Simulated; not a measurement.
# P2Ni2Dy, a composed functional: a self-consistent calculation at fixed positions

Program: an electronic-structure code (development build), plane waves with its own PAW datasets. The cell is a known structure type with other elements put in, at an estimated volume. It was generated, and needn't be a real material.

## Input

Lengths are in Å, energies in eV and positions fractional. Keys for the starting density, mixing and convergence are left out.

```yaml
crystal:
  lattice:
    - [0.0, 3.83175222, 0.0]
    - [3.83175222, 0.0, 0.0]
    - [1.91587611, 1.91587611, -4.60676243]
  atoms:
    - { symbol: P, position: [0.3748, 0.3748, 0.2504] }
    - { symbol: P, position: [0.6252, 0.6252, 0.7496] }
    - { symbol: Ni, position: [0.75, 0.25, 0.5] }
    - { symbol: Ni, position: [0.25, 0.75, 0.5] }
    - { symbol: Dy, position: [0.0, 0.0, 0.0] }
kpoints:
  mp_grid: { grid: [5, 5, 4], shift: [0.5, 0.5, 0.5] }
magnetization:
  spin_polarized: false
scf:
  occupations: { method: gaussian, width: 0.0807 }
  lower_state_search: "off"
hamiltonian:
  pseudopotentials: { kind: paw }
  xc: { exchange: pbe, correlation: pbe }
basis:
  ecutwfc: 420
```

## Result

- Free energy: -23797.2325 eV per cell, -4759.4465 eV per atom (its zero depends on the PAW datasets)
- Energy extrapolated to zero smearing: -23797.1627 eV per cell
- Valence electrons: 66
- k-points at the start of the run: 30
- Spin: not polarised

Electrons near each atom are the smooth valence density's integral over a sphere (radii in Å: P 1.39, Ni 1.38, Dy 1.40). The spheres may overlap, only waves up to 11 Å⁻¹ are summed, and the values aren't ionic charges.

| Atom | Electrons |
|---|---|
| P 1 | 5.18 |
| P 2 | 5.18 |
| Ni 3 | 18.35 |
| Ni 4 | 18.35 |
| Dy 5 | 18.13 |

Long-wave Fourier components of the smooth valence density, as its integral over the cell times exp(-iG·r), in electrons:

| h k l | d, Å | Re | Im |
|---|---|---|---|
| 0 0 1 | 4.607 | -15.6 | 0.00 |
| 0 1 0 | 3.538 | 10.7 | 0.00 |
| 0 1 1 | 3.538 | 10.7 | 0.00 |
| 1 0 0 | 3.538 | 10.7 | 0.00 |
| 1 0 1 | 3.538 | 10.7 | 0.00 |
| 1 1 1 | 2.709 | -11.5 | 0.00 |
| 1 -1 0 | 2.709 | -11.5 | 0.00 |
| 0 1 2 | 2.396 | 11.8 | 0.00 |
| 0 1 -1 | 2.396 | 11.8 | 0.00 |
| 1 0 2 | 2.396 | 11.8 | 0.00 |
| 1 0 -1 | 2.396 | 11.8 | 0.00 |
| 1 1 0 | 2.336 | 33.8 | 0.00 |
| 1 1 2 | 2.336 | 33.8 | 0.00 |
| 1 -1 1 | 2.336 | 33.8 | 0.00 |

This state isn't known to be the ground state.
